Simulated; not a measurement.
# Fe4P2O10, PBE +U: a self-consistent calculation at fixed positions

Program: an electronic-structure code (development build), plane waves with its own PAW datasets. The cell matches entry 1545076 of the Crystallography Open Database, at 1.028 times its volume per atom.

## Input

Lengths are in Å, energies in eV and positions fractional. Keys for the starting density, mixing and convergence are left out.

```yaml
crystal:
  lattice:
    - [-2.6954753, 2.6954753, 6.29985415]
    - [2.6954753, -2.6954753, 6.29985415]
    - [2.6954753, 2.6954753, -6.29985415]
  atoms:
    - { symbol: Fe, position: [0.5, 0.5, 0.0], spin: 4.0 }
    - { symbol: Fe, position: [0.5, 0.0, 0.0], spin: -4.0 }
    - { symbol: Fe, position: [0.0, 0.5, 0.5], spin: 4.0 }
    - { symbol: Fe, position: [0.5, 0.5, 0.5], spin: -4.0 }
    - { symbol: P, position: [0.875, 0.125, 0.75], spin: 0.0 }
    - { symbol: P, position: [0.125, 0.875, 0.25], spin: 0.0 }
    - { symbol: O, position: [0.2963, 0.8077, 0.4886], spin: 0.0 }
    - { symbol: O, position: [0.8077, 0.8191, 0.5114], spin: 0.0 }
    - { symbol: O, position: [0.8191, 0.8077, 0.0114], spin: 0.0 }
    - { symbol: O, position: [0.8077, 0.2963, 0.9886], spin: 0.0 }
    - { symbol: O, position: [0.7037, 0.1923, 0.5114], spin: 0.0 }
    - { symbol: O, position: [0.1923, 0.7037, 0.0114], spin: 0.0 }
    - { symbol: O, position: [0.1809, 0.1923, 0.9886], spin: 0.0 }
    - { symbol: O, position: [0.1923, 0.1809, 0.4886], spin: 0.0 }
    - { symbol: O, position: [0.625, 0.375, 0.25], spin: 0.0 }
    - { symbol: O, position: [0.375, 0.625, 0.75], spin: 0.0 }
kpoints:
  mp_grid: { grid: [4, 4, 5], shift: [0.5, 0.5, 0.5] }
magnetization:
  spin_polarized: true
scf:
  occupations: { method: fermi_dirac }
hamiltonian:
  pseudopotentials: { kind: paw }
  xc: pbe
  hubbard:
    projectors: all-electron-ortho-atomic
    sites: [{ species: Fe, l: d, u_eff: 3.46 }]
basis:
  ecutwfc: 420
```

## Result

- Free energy: -25104.2958 eV per cell, -1569.0185 eV per atom (its zero depends on the PAW datasets)
- Energy extrapolated to zero smearing: -25104.2669 eV per cell
- Valence electrons: 134
- k-points at the start of the run: 40
- Spin: collinear
- Total spin moment of the cell: about 0.0 μB

Electrons near each atom are the smooth valence density's integral over a sphere (radii in Å: Fe 1.40, P 1.39, O 0.95). The spheres may overlap, only waves up to 11 Å⁻¹ are summed, and the values aren't ionic charges. The spin moments are the program's own, from other spheres that don't overlap.

| Atom | Electrons | Spin moment, μB |
|---|---|---|
| Fe 1 | 15.49 | 3.73 |
| Fe 2 | 15.49 | -3.73 |
| Fe 3 | 15.49 | 3.73 |
| Fe 4 | 15.49 | -3.73 |
| P 5 | 9.68 | 0.00 |
| P 6 | 9.68 | 0.00 |
| O 7 | 5.94 | -0.07 |
| O 8 | 5.94 | 0.07 |
| O 9 | 5.94 | -0.07 |
| O 10 | 5.94 | 0.07 |
| O 11 | 5.94 | -0.07 |
| O 12 | 5.94 | 0.07 |
| O 13 | 5.94 | -0.07 |
| O 14 | 5.94 | 0.07 |
| O 15 | 5.69 | 0.00 |
| O 16 | 5.69 | 0.00 |

Long-wave Fourier components of the smooth valence density, as its integral over the cell times exp(-iG·r), in electrons:

| h k l | d, Å | Re | Im |
|---|---|---|---|
| 0 1 0 | 4.956 | -21.4 | 0.00 |
| 0 1 -1 | 4.956 | 21.4 | 0.00 |
| 1 0 0 | 4.956 | -21.4 | 0.00 |
| 1 0 -1 | 4.956 | -21.4 | 0.00 |
| 1 2 -2 | 3.313 | -35.5 | 0.00 |
| 1 2 -1 | 3.313 | -35.5 | 0.00 |
| 2 1 -2 | 3.313 | -35.5 | 0.00 |
| 2 1 -1 | 3.313 | 35.5 | 0.00 |
| 0 2 -1 | 3.261 | -14.8 | 0.00 |
| 1 1 0 | 3.261 | 14.8 | 0.00 |
| 1 1 -2 | 3.261 | -14.8 | 0.00 |
| 2 0 -1 | 3.261 | 14.8 | 0.00 |
| 2 2 -2 | 3.150 | 37.7 | 0.00 |
| 1 -1 1 | 2.696 | -11.0 | 0.00 |

This state isn't known to be the ground state.
